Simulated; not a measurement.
# Tl2K2, PBEsol with spin-orbit coupling: a self-consistent calculation at fixed positions

Program: an electronic-structure code (development build), plane waves with its own PAW datasets. The cell is a crystal's, with a point defect. It was generated, and needn't be a real material.

## Input

Lengths are in Å, energies in eV and positions fractional. Keys for the starting density, mixing and convergence are left out.

```yaml
crystal:
  lattice:
    - [0.161878, 4.229986, 4.179611]
    - [4.236665, 0.020781, 4.320709]
    - [4.193407, 4.327826, 0.064039]
  atoms:
    - { symbol: Tl, position: [0.442542, 0.500679, 0.527099] }
    - { symbol: K, position: [0.740649, 0.815199, 0.688855] }
    - { symbol: K, position: [0.002495, 0.963744, 0.013192] }
    - { symbol: Tl, position: [0.266563, 0.231057, 0.227367] }
kpoints:
  mp_grid: { grid: [4, 4, 4], shift: [0.0, 0.5, 0.0] }
magnetization:
  noncollinear: true
  spin_orbit: true
scf:
  occupations: { method: fermi_dirac }
hamiltonian:
  pseudopotentials: { kind: paw_fr }
  xc: pbesol
basis:
  ecutwfc: 420
```

## Result

- Free energy: -25693.6545 eV per cell, -6423.4136 eV per atom (its zero depends on the PAW datasets)
- Energy extrapolated to zero smearing: -25693.6302 eV per cell
- Valence electrons: 44
- k-points at the start of the run: 32
- Spin: spinor wavefunctions, with every site's spin moment under 0.01 μB

Electrons near each atom are the smooth valence density's integral over a sphere (radii in Å: Tl 1.40, K 1.40). The spheres may overlap, only waves up to 11 Å⁻¹ are summed, and the values aren't ionic charges.

| Atom | Electrons |
|---|---|
| Tl 1 | 11.26 |
| K 2 | 7.84 |
| K 3 | 7.83 |
| Tl 4 | 11.25 |

Long-wave Fourier components of the smooth valence density, as the integral over the cell of the density times exp(-iG·r), in electrons:

| h k l | d, Å | Re | Im |
|---|---|---|---|
| 1 1 1 | 4.953 | -4.51 | 2.15 |
| 0 1 0 | 4.918 | 0.49 | -2.18 |
| 0 0 1 | 4.848 | -4.26 | -2.50 |
| 1 0 0 | 4.701 | -3.93 | -6.70 |
| 1 0 1 | 4.267 | 0.42 | -1.95 |
| 1 1 0 | 4.214 | -0.33 | 6.61 |
| 0 1 1 | 4.129 | 0.10 | -2.86 |
| 0 1 -1 | 3.027 | 22.1 | -1.07 |
| 1 2 1 | 3.025 | 22.9 | 3.06 |
| 1 1 2 | 3.011 | 23.1 | 4.42 |
| 2 1 1 | 2.970 | 22.5 | 4.92 |
| 1 -1 0 | 2.925 | 21.9 | 1.93 |
| 1 0 -1 | 2.879 | 21.4 | 0.51 |
| 1 0 2 | 2.585 | 0.74 | 1.77 |

This state isn't known to be the ground state.
